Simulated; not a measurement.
# Yb2Al2Ni10, PBE: a self-consistent calculation at fixed positions

Program: an electronic-structure code (development build), plane waves with its own PAW datasets. The cell is a known structure type with other elements put in, at an estimated volume. It was generated, and needn't be a real material.

## Input

Lengths are in Å, energies in eV and positions fractional. Keys for the starting density, mixing and convergence are left out.

```yaml
crystal:
  lattice:
    - [4.642842, 0.0, 0.0]
    - [-2.321421, 4.020825, 0.0]
    - [-2.321421, 1.340275, 9.40499]
  atoms:
    - { symbol: Yb, position: [0.0, 0.0, 0.0] }
    - { symbol: Yb, position: [0.5, 0.5, 0.5] }
    - { symbol: Al, position: [0.11026, 0.88974, 0.33078] }
    - { symbol: Al, position: [0.88974, 0.11026, 0.66922] }
    - { symbol: Ni, position: [0.33355, 0.66645, 0.00065] }
    - { symbol: Ni, position: [0.66645, 0.33355, 0.99935] }
    - { symbol: Ni, position: [0.19824, 0.80176, 0.59472] }
    - { symbol: Ni, position: [0.80176, 0.19824, 0.40528] }
    - { symbol: Ni, position: [0.56701, 0.43299, 0.20406] }
    - { symbol: Ni, position: [0.56701, 0.92996, 0.20406] }
    - { symbol: Ni, position: [0.07004, 0.43299, 0.20406] }
    - { symbol: Ni, position: [0.43299, 0.56701, 0.79594] }
    - { symbol: Ni, position: [0.92996, 0.56701, 0.79594] }
    - { symbol: Ni, position: [0.43299, 0.07004, 0.79594] }
kpoints:
  mp_grid: { grid: [5, 5, 2], shift: [0.5, 0.5, 0.0] }
magnetization:
  spin_polarized: false
scf:
  occupations: { method: fermi_dirac }
  lower_state_search: "off"
hamiltonian:
  pseudopotentials: { kind: paw }
  xc: pbe
basis:
  ecutwfc: 420
```

## Result

- Free energy: -87066.3832 eV per cell, -6219.0274 eV per atom (its zero depends on the PAW datasets)
- Energy extrapolated to zero smearing: -87066.0546 eV per cell
- Valence electrons: 234
- k-points at the start of the run: 18
- Spin: not polarised

Electrons near each atom are the smooth valence density's integral over a sphere (radii in Å: Yb 1.40, Al 1.40, Ni 1.38). The spheres may overlap, only waves up to 11 Å⁻¹ are summed, and the values aren't ionic charges.

| Atom | Electrons |
|---|---|
| Yb 1 | 22.34 |
| Yb 2 | 22.16 |
| Al 3 | 2.30 |
| Al 4 | 2.30 |
| Ni 5 | 18.18 |
| Ni 6 | 18.18 |
| Ni 7 | 17.89 |
| Ni 8 | 17.89 |
| Ni 9 | 18.20 |
| Ni 10 | 18.20 |
| Ni 11 | 18.20 |
| Ni 12 | 18.20 |
| Ni 13 | 18.20 |
| Ni 14 | 18.20 |

Long-wave Fourier components of the smooth valence density, as its integral over the cell times exp(-iG·r), in electrons:

| h k l | d, Å | Re | Im |
|---|---|---|---|
| 0 0 1 | 9.405 | 33.3 | 0.00 |
| 0 0 2 | 4.702 | 2.27 | 0.00 |
| 1 0 0 | 3.981 | -31.7 | 0.00 |
| 1 -1 -1 | 3.981 | -31.7 | 0.00 |
| 0 1 0 | 3.981 | -31.7 | 0.00 |
| 1 0 -1 | 3.867 | -20.5 | 0.00 |
| 1 -1 0 | 3.867 | -20.5 | 0.00 |
| 0 1 1 | 3.867 | -20.5 | 0.00 |
| 1 0 1 | 3.493 | 30.4 | 0.00 |
| 1 -1 -2 | 3.493 | 30.4 | 0.00 |
| 0 1 -1 | 3.493 | 30.4 | 0.00 |
| 1 0 -2 | 3.275 | 28.8 | 0.00 |
| 1 -1 1 | 3.275 | 28.8 | 0.00 |
| 0 1 2 | 3.275 | 28.8 | 0.00 |

This state isn't known to be the ground state.
